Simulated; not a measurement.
# Be3As4, revPBE: a self-consistent calculation at fixed positions

Program: an electronic-structure code (development build), plane waves with its own PAW datasets. The cell is a crystal's, with a point defect. It was generated, and needn't be a real material.

## Input

Lengths are in Å, energies in eV and positions fractional. Keys for the starting density, mixing and convergence are left out.

```yaml
crystal:
  lattice:
    - [5.774025, -0.054882, -0.019611]
    - [-0.049579, 5.290856, 0.011519]
    - [-0.010334, 0.006719, 3.124419]
  atoms:
    - { symbol: Be, position: [0.850983, 0.987909, 0.797438] }
    - { symbol: Be, position: [0.663591, 0.480151, 0.687199] }
    - { symbol: Be, position: [0.338583, 0.513982, 0.286455] }
    - { symbol: As, position: [0.657301, 0.193759, 0.210905] }
    - { symbol: As, position: [0.333233, 0.855425, 0.764433] }
    - { symbol: As, position: [0.130434, 0.326185, 0.839008] }
    - { symbol: As, position: [0.828989, 0.684569, 0.245596] }
kpoints:
  mp_grid: { grid: [3, 4, 6], shift: [0.0, 0.5, 0.5] }
magnetization:
  spin_polarized: false
scf:
  occupations: { method: fermi_dirac }
  lower_state_search: "off"
hamiltonian:
  pseudopotentials: { kind: paw }
  xc: revpbe
basis:
  ecutwfc: 420
```

## Result

- Free energy: -19717.2074 eV per cell, -2816.7439 eV per atom (its zero depends on the PAW datasets)
- Energy extrapolated to zero smearing: -19717.1667 eV per cell
- Valence electrons: 66
- k-points at the start of the run: 36
- Spin: not polarised

Electrons near each atom are the smooth valence density's integral over a sphere (radii in Å: Be 1.31, As 1.40). The spheres may overlap, only waves up to 11 Å⁻¹ are summed, and the values aren't ionic charges.

| Atom | Electrons |
|---|---|
| Be 1 | 2.41 |
| Be 2 | 2.71 |
| Be 3 | 2.29 |
| As 4 | 14.41 |
| As 5 | 13.93 |
| As 6 | 14.15 |
| As 7 | 14.42 |

Long-wave Fourier components of the smooth valence density, as its integral over the cell times exp(-iG·r), in electrons:

| h k l | d, Å | Re | Im |
|---|---|---|---|
| 1 0 0 | 5.773 | 0.79 | 2.72 |
| 0 1 0 | 5.290 | -0.07 | -1.51 |
| 1 -1 0 | 3.937 | -10.3 | -1.78 |
| 1 1 0 | 3.864 | -9.79 | -2.69 |
| 0 0 1 | 3.124 | 8.96 | -0.79 |
| 2 0 0 | 2.887 | -15.5 | -1.64 |
| 1 0 -1 | 2.755 | -26.8 | -3.76 |
| 1 0 1 | 2.740 | 30.9 | -0.66 |
| 0 1 1 | 2.695 | -0.78 | -2.54 |
| 0 1 -1 | 2.685 | -0.46 | -8.57 |
| 0 2 0 | 2.645 | -19.7 | 3.78 |
| 2 -1 0 | 2.554 | 27.2 | 7.52 |
| 2 1 0 | 2.514 | -29.7 | -0.77 |
| 1 -1 -1 | 2.457 | 13.0 | 6.85 |

This state isn't known to be the ground state.
